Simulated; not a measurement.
# LaPd2Si2, r2SCAN: a self-consistent calculation at fixed positions

Program: an electronic-structure code (development build), plane waves with its own PAW datasets. The cell is strained, with displaced atoms. It was generated, and needn't be a real material.

## Input

Lengths are in Å, energies in eV and positions fractional. Keys for the starting density, mixing and convergence are left out.

```yaml
crystal:
  lattice:
    - [0.043535, 4.077844, 0.030991]
    - [4.209996, 0.043535, -0.010907]
    - [2.139342, 2.024955, -4.808387]
  atoms:
    - { symbol: La, position: [0.991677, 0.030647, 0.009603] }
    - { symbol: Pd, position: [0.763988, 0.233265, 0.475939] }
    - { symbol: Pd, position: [0.250779, 0.726765, 0.500813] }
    - { symbol: Si, position: [0.385991, 0.327484, 0.263165] }
    - { symbol: Si, position: [0.633847, 0.625758, 0.732158] }
kpoints:
  mp_grid: { grid: [5, 5, 4], shift: [0.0, 0.0, 0.5] }
magnetization:
  spin_polarized: false
scf:
  occupations: { method: fermi_dirac, width: 0.0697 }
  lower_state_search: "off"
hamiltonian:
  pseudopotentials: { kind: paw }
  xc: r2scan
basis:
  ecutwfc: 500
```

## Result

- Free energy: -21517.8260 eV per cell, -4303.5652 eV per atom (its zero depends on the PAW datasets)
- Energy extrapolated to zero smearing: -21517.8037 eV per cell
- Valence electrons: 55
- k-points at the start of the run: 50
- Spin: not polarised

Electrons near each atom are the smooth valence density's integral over a sphere (radii in Å: La 1.40, Pd 1.40, Si 1.40). The spheres may overlap, only waves up to 11 Å⁻¹ are summed, and the values aren't ionic charges.

| Atom | Electrons |
|---|---|
| La 1 | 8.34 |
| Pd 2 | 17.87 |
| Pd 3 | 17.84 |
| Si 4 | 4.07 |
| Si 5 | 3.88 |

Long-wave Fourier components of the smooth valence density, as the integral over the cell of the density times exp(-iG·r), in electrons:

| h k l | d, Å | Re | Im |
|---|---|---|---|
| 0 0 1 | 4.818 | -23.2 | -2.64 |
| 0 1 1 | 3.865 | 1.21 | -2.26 |
| 0 1 0 | 3.850 | 2.86 | -1.53 |
| 1 0 0 | 3.775 | 4.12 | 0.41 |
| 1 0 1 | 3.734 | 4.28 | 0.10 |
| 1 1 1 | 2.960 | -17.0 | -4.07 |
| 1 -1 0 | 2.898 | -16.9 | 4.36 |
| 0 1 2 | 2.560 | 6.29 | 0.01 |
| 0 1 -1 | 2.547 | 5.84 | -0.14 |
| 1 0 -1 | 2.542 | 1.33 | 0.53 |
| 1 1 0 | 2.530 | 22.5 | 1.20 |
| 1 1 2 | 2.514 | 21.8 | 3.72 |
| 1 0 2 | 2.505 | 1.38 | -0.44 |
| 1 -1 -1 | 2.499 | 21.7 | -3.98 |

This state isn't known to be the ground state.
